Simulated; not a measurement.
# Th16Ag8, PBE: a self-consistent calculation at fixed positions

Program: an electronic-structure code (development build), plane waves with its own PAW datasets. The cell is disordered. It was generated, and needn't be a real material.

## Input

Lengths are in Å, energies in eV and positions fractional. Keys for the starting density, mixing and convergence are left out.

```yaml
crystal:
  lattice:
    - [9.054733, -0.039089, 0.415573]
    - [0.777662, 8.835089, -1.406775]
    - [0.60744, 0.238581, 8.987963]
  atoms:
    - { symbol: Th, position: [0.738721, 0.977691, 0.902644] }
    - { symbol: Th, position: [0.461317, 0.611039, 0.601262] }
    - { symbol: Th, position: [0.697097, 0.425205, 0.787814] }
    - { symbol: Th, position: [0.873164, 0.469123, 0.441797] }
    - { symbol: Th, position: [0.384607, 0.952368, 0.341358] }
    - { symbol: Th, position: [0.40508, 0.348267, 0.042566] }
    - { symbol: Th, position: [0.222704, 0.305432, 0.383817] }
    - { symbol: Th, position: [0.555752, 0.241514, 0.499631] }
    - { symbol: Th, position: [0.606531, 0.576412, 0.238633] }
    - { symbol: Th, position: [0.16225, 0.681899, 0.430134] }
    - { symbol: Th, position: [0.888013, 0.655543, 0.996007] }
    - { symbol: Th, position: [0.696308, 0.852503, 0.485995] }
    - { symbol: Th, position: [0.4532, 0.750019, 0.965265] }
    - { symbol: Th, position: [0.162536, 0.057518, 0.091664] }
    - { symbol: Th, position: [0.854557, 0.290429, 0.077807] }
    - { symbol: Th, position: [0.932166, 0.117294, 0.523368] }
    - { symbol: Ag, position: [0.968038, 0.860011, 0.257415] }
    - { symbol: Ag, position: [0.422539, 0.050332, 0.851189] }
    - { symbol: Ag, position: [0.095997, 0.483193, 0.159773] }
    - { symbol: Ag, position: [0.731886, 0.045037, 0.237638] }
    - { symbol: Ag, position: [0.021584, 0.322932, 0.778491] }
    - { symbol: Ag, position: [0.265377, 0.909632, 0.657424] }
    - { symbol: Ag, position: [0.910475, 0.731016, 0.680959] }
    - { symbol: Ag, position: [0.239872, 0.496968, 0.821837] }
kpoints:
  mp_grid: { grid: [2, 2, 2], shift: [0.5, 0.5, 0.5] }
magnetization:
  spin_polarized: false
scf:
  occupations: { method: fermi_dirac }
  lower_state_search: "off"
hamiltonian:
  pseudopotentials: { kind: paw }
  xc: pbe
basis:
  ecutwfc: 420
```

## Result

- Free energy: -272454.2021 eV per cell, -11352.2584 eV per atom (its zero depends on the PAW datasets)
- Energy extrapolated to zero smearing: -272453.6806 eV per cell
- Valence electrons: 344
- k-points at the start of the run: 4
- Spin: not polarised

Electrons near each atom are the smooth valence density's integral over a sphere (radii in Å: Th 1.40, Ag 1.40). The spheres may overlap, only waves up to 11 Å⁻¹ are summed, and the values aren't ionic charges.

| Atom | Electrons |
|---|---|
| Th 1 | 8.57 |
| Th 2 | 8.71 |
| Th 3 | 8.68 |
| Th 4 | 8.69 |
| Th 5 | 8.65 |
| Th 6 | 8.58 |
| Th 7 | 8.70 |
| Th 8 | 8.63 |
| Th 9 | 8.71 |
| Th 10 | 8.65 |
| Th 11 | 8.61 |
| Th 12 | 8.68 |
| Th 13 | 8.57 |
| Th 14 | 8.58 |
| Th 15 | 8.67 |
| Th 16 | 8.57 |
| Ag 17 | 18.26 |
| Ag 18 | 18.21 |
| Ag 19 | 18.29 |
| Ag 20 | 18.25 |
| Ag 21 | 18.14 |
| Ag 22 | 18.11 |
| Ag 23 | 18.21 |
| Ag 24 | 18.08 |

Long-wave Fourier components of the smooth valence density, as the integral over the cell of the density times exp(-iG·r), in electrons:

| h k l | d, Å | Re | Im |
|---|---|---|---|
| 1 0 0 | 8.970 | 28.7 | -5.35 |
| 0 1 0 | 8.874 | 0.43 | 9.11 |
| 0 0 1 | 8.873 | 2.71 | 6.53 |
| 0 1 -1 | 6.743 | -10.9 | -5.29 |
| 1 0 1 | 6.738 | 19.1 | -19.9 |
| 1 1 0 | 6.614 | -28.3 | 17.4 |
| 1 -1 0 | 6.041 | -20.1 | 10.3 |
| 1 0 -1 | 5.951 | -25.4 | 7.72 |
| 0 1 1 | 5.892 | -13.8 | -32.0 |
| 1 -1 1 | 5.456 | 5.44 | 1.88 |
| 1 1 -1 | 5.326 | -46.2 | 15.0 |
| 1 1 1 | 5.281 | 8.32 | -8.31 |
| 1 -1 -1 | 4.632 | -13.8 | 29.1 |
| 2 0 0 | 4.485 | -0.29 | 22.4 |

This state isn't known to be the ground state.
